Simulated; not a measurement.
# Gd2Mn2Si2, r2SCAN: a self-consistent calculation at fixed positions

Program: an electronic-structure code (development build), plane waves with its own PAW datasets. The cell is strained, with displaced atoms. It was generated, and needn't be a real material.

## Input

Lengths are in Å, energies in eV and positions fractional. Keys for the starting density, mixing and convergence are left out.

```yaml
crystal:
  lattice:
    - [3.965983, 0.036153, -0.115009]
    - [0.036153, 3.86455, -0.012561]
    - [-0.205046, -0.022395, 6.885072]
  atoms:
    - { symbol: Gd, position: [0.262339, 0.264158, 0.634809] }
    - { symbol: Gd, position: [0.719223, 0.741567, 0.338799] }
    - { symbol: Mn, position: [0.736469, 0.273617, 0.011793] }
    - { symbol: Mn, position: [0.237192, 0.739553, 0.010108] }
    - { symbol: Si, position: [0.248822, 0.283568, 0.219592] }
    - { symbol: Si, position: [0.749093, 0.73174, 0.776508] }
kpoints:
  mp_grid: { grid: [5, 5, 3], shift: [0.5, 0.0, 0.5] }
magnetization:
  spin_polarized: true
scf:
  occupations: { method: gaussian, width: 0.1477 }
hamiltonian:
  pseudopotentials: { kind: paw }
  xc: r2scan
basis:
  ecutwfc: 500
```

## Result

- Free energy: -27781.3662 eV per cell, -4630.2277 eV per atom (its zero depends on the PAW datasets)
- Energy extrapolated to zero smearing: -27781.3496 eV per cell
- Valence electrons: 74
- k-points at the start of the run: 38
- Spin: collinear
- Total spin moment of the cell: about -15.6 μB

Electrons near each atom are the smooth valence density's integral over a sphere (radii in Å: Gd 1.40, Mn 1.40, Si 1.40). The spheres may overlap, only waves up to 11 Å⁻¹ are summed, and the values aren't ionic charges. The spin moments are the program's own, from other spheres that don't overlap.

| Atom | Electrons | Spin moment, μB |
|---|---|---|
| Gd 1 | 15.85 | -7.22 |
| Gd 2 | 15.95 | -7.18 |
| Mn 3 | 14.65 | 3.20 |
| Mn 4 | 14.65 | -3.19 |
| Si 5 | 3.91 | 0.04 |
| Si 6 | 3.65 | 0.04 |

Long-wave Fourier components of the smooth valence density, as the integral over the cell of the density times exp(-iG·r), in electrons:

| h k l | d, Å | Re | Im |
|---|---|---|---|
| 0 0 1 | 6.876 | 9.85 | -3.48 |
| 1 0 0 | 3.960 | -3.54 | -0.19 |
| 0 1 0 | 3.864 | -5.02 | 0.18 |
| 1 0 -1 | 3.522 | -13.7 | 0.40 |
| 0 0 2 | 3.438 | 12.6 | -4.25 |
| 0 1 -1 | 3.377 | -16.7 | 1.45 |
| 0 1 1 | 3.360 | 13.7 | 1.60 |
| 1 0 1 | 3.348 | 16.9 | 2.79 |
| 1 1 0 | 2.791 | -1.08 | 0.15 |
| 1 -1 0 | 2.741 | 1.36 | -0.90 |
| 1 0 -2 | 2.675 | 18.6 | -2.05 |
| 1 1 -1 | 2.628 | 32.0 | 1.50 |
| 1 -1 -1 | 2.579 | -29.9 | -3.46 |
| 0 1 -2 | 2.576 | 16.0 | -3.42 |

This state isn't known to be the ground state.
